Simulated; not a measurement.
# Ba2CaWH6, PBEsol: a self-consistent calculation at fixed positions

Program: an electronic-structure code (development build), plane waves with its own PAW datasets. The cell is a known structure type with other elements put in, at an estimated volume. It was generated, and needn't be a real material.

## Input

Lengths are in Å, energies in eV and positions fractional. Keys for the starting density, mixing and convergence are left out.

```yaml
crystal:
  lattice:
    - [0.0, 4.150347, 4.150347]
    - [4.150347, 0.0, 4.150347]
    - [4.150347, 4.150347, 0.0]
  atoms:
    - { symbol: Ba, position: [0.25, 0.25, 0.25] }
    - { symbol: Ba, position: [0.75, 0.75, 0.75] }
    - { symbol: Ca, position: [0.0, 0.0, 0.0] }
    - { symbol: W, position: [0.5, 0.5, 0.5] }
    - { symbol: H, position: [0.72814, 0.27186, 0.27186] }
    - { symbol: H, position: [0.27186, 0.72814, 0.27186] }
    - { symbol: H, position: [0.27186, 0.72814, 0.72814] }
    - { symbol: H, position: [0.72814, 0.27186, 0.72814] }
    - { symbol: H, position: [0.27186, 0.27186, 0.72814] }
    - { symbol: H, position: [0.72814, 0.72814, 0.27186] }
kpoints:
  mp_grid: { grid: [4, 4, 4], shift: [0.0, 0.0, 0.0] }
magnetization:
  spin_polarized: false
scf:
  occupations: { method: fermi_dirac }
  lower_state_search: "off"
hamiltonian:
  pseudopotentials: { kind: paw }
  xc: pbesol
basis:
  ecutwfc: 420
```

## Result

- Free energy: -23871.9369 eV per cell, -2387.1937 eV per atom (its zero depends on the PAW datasets)
- Energy extrapolated to zero smearing: -23871.9142 eV per cell
- Valence electrons: 50
- k-points at the start of the run: 8
- Spin: not polarised

Electrons near each atom are the smooth valence density's integral over a sphere (radii in Å: Ba 1.40, Ca 1.40, W 1.40, H 0.66). The spheres may overlap, only waves up to 11 Å⁻¹ are summed, and the values aren't ionic charges.

| Atom | Electrons |
|---|---|
| Ba 1 | 7.41 |
| Ba 2 | 7.41 |
| Ca 3 | 8.53 |
| W 4 | 12.50 |
| H 5 | 0.66 |
| H 6 | 0.66 |
| H 7 | 0.66 |
| H 8 | 0.66 |
| H 9 | 0.66 |
| H 10 | 0.66 |

Long-wave Fourier components of the smooth valence density, as its integral over the cell times exp(-iG·r), in electrons:

| h k l | d, Å | Re | Im |
|---|---|---|---|
| 0 0 1 | 4.792 | -4.05 | 0.00 |
| 0 1 0 | 4.792 | -4.05 | 0.00 |
| 1 0 0 | 4.792 | -4.05 | 0.00 |
| 1 1 1 | 4.792 | -4.05 | 0.00 |
| 0 1 1 | 4.150 | 7.71 | 0.00 |
| 1 0 1 | 4.150 | 7.71 | 0.00 |
| 1 1 0 | 4.150 | 7.71 | 0.00 |
| 1 2 1 | 2.935 | 17.8 | 0.00 |
| 2 1 1 | 2.935 | 17.8 | 0.00 |
| 0 1 -1 | 2.935 | 17.8 | 0.00 |
| 1 0 -1 | 2.935 | 17.8 | 0.00 |
| 1 1 2 | 2.935 | 17.8 | 0.00 |
| 1 -1 0 | 2.935 | 17.8 | 0.00 |
| 0 1 2 | 2.503 | -0.73 | 0.00 |

This state isn't known to be the ground state.
